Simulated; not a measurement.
# ThCl6Cs2, a composed functional: a self-consistent calculation at fixed positions

Program: an electronic-structure code (development build), plane waves with its own PAW datasets. The cell is a known structure type with other elements put in, at an estimated volume, with no exact symmetry. It was generated, and needn't be a real material.

## Input

Lengths are in Å, energies in eV and positions fractional. Keys for the starting density, mixing and convergence are left out.

```yaml
crystal:
  lattice:
    - [7.80553226, -0.01984135, -0.03883815]
    - [-3.91994963, 6.74698851, -0.10677628]
    - [-0.03079921, -0.11555636, 6.05346785]
  atoms:
    - { symbol: Th, position: [0.018072, 0.014139, 0.001681] }
    - { symbol: Cl, position: [0.178254, 0.828889, 0.257218] }
    - { symbol: Cl, position: [0.173283, 0.353005, 0.264311] }
    - { symbol: Cl, position: [0.641801, 0.828059, 0.260893] }
    - { symbol: Cl, position: [0.814928, 0.170572, 0.753739] }
    - { symbol: Cl, position: [0.368685, 0.187435, 0.752127] }
    - { symbol: Cl, position: [0.826642, 0.649775, 0.746602] }
    - { symbol: Cs, position: [0.327874, 0.665591, 0.746378] }
    - { symbol: Cs, position: [0.661913, 0.330355, 0.256834] }
kpoints:
  mp_grid: { grid: [3, 3, 3], shift: [0.0, 0.0, 0.5] }
magnetization:
  spin_polarized: false
scf:
  occupations: { method: fermi_dirac, width: 0.1218 }
  lower_state_search: "off"
hamiltonian:
  pseudopotentials: { kind: paw }
  xc: { exchange: { pbe: 0.33, rpw86: 0.67 }, correlation: vwn5 }
basis:
  ecutwfc: 420
```

## Result

- Free energy: -31619.0843 eV per cell, -3513.2316 eV per atom (its zero depends on the PAW datasets)
- Energy extrapolated to zero smearing: -31619.0843 eV per cell
- Valence electrons: 72
- k-points at the start of the run: 14
- Spin: not polarised

Electrons near each atom are the smooth valence density's integral over a sphere (radii in Å: Th 1.40, Cl 1.28, Cs 1.40). The spheres may overlap, only waves up to 11 Å⁻¹ are summed, and the values aren't ionic charges.

| Atom | Electrons |
|---|---|
| Th 1 | 8.33 |
| Cl 2 | 6.22 |
| Cl 3 | 6.24 |
| Cl 4 | 6.20 |
| Cl 5 | 6.21 |
| Cl 6 | 6.22 |
| Cl 7 | 6.22 |
| Cs 8 | 6.67 |
| Cs 9 | 6.67 |

Long-wave Fourier components of the smooth valence density, as its integral over the cell times exp(-iG·r), in electrons:

| h k l | d, Å | Re | Im |
|---|---|---|---|
| 1 -1 0 | 6.769 | 4.93 | -0.35 |
| 1 0 0 | 6.737 | 4.80 | -0.77 |
| 0 1 0 | 6.733 | 5.94 | -1.01 |
| 0 0 1 | 6.050 | 6.89 | -0.06 |
| 0 1 -1 | 4.587 | 5.91 | -0.33 |
| 1 0 -1 | 4.565 | 8.45 | -0.35 |
| 1 -1 1 | 4.534 | 8.10 | -0.69 |
| 1 -1 -1 | 4.488 | 4.88 | -0.32 |
| 1 0 1 | 4.441 | 4.73 | -0.73 |
| 0 1 1 | 4.418 | 7.99 | -1.50 |
| 2 -1 0 | 3.903 | 5.70 | -0.49 |
| 1 -2 0 | 3.900 | 5.41 | 0.71 |
| 1 1 0 | 3.882 | 5.45 | 0.27 |
| 2 -2 0 | 3.384 | -12.0 | -0.75 |

This state isn't known to be the ground state.
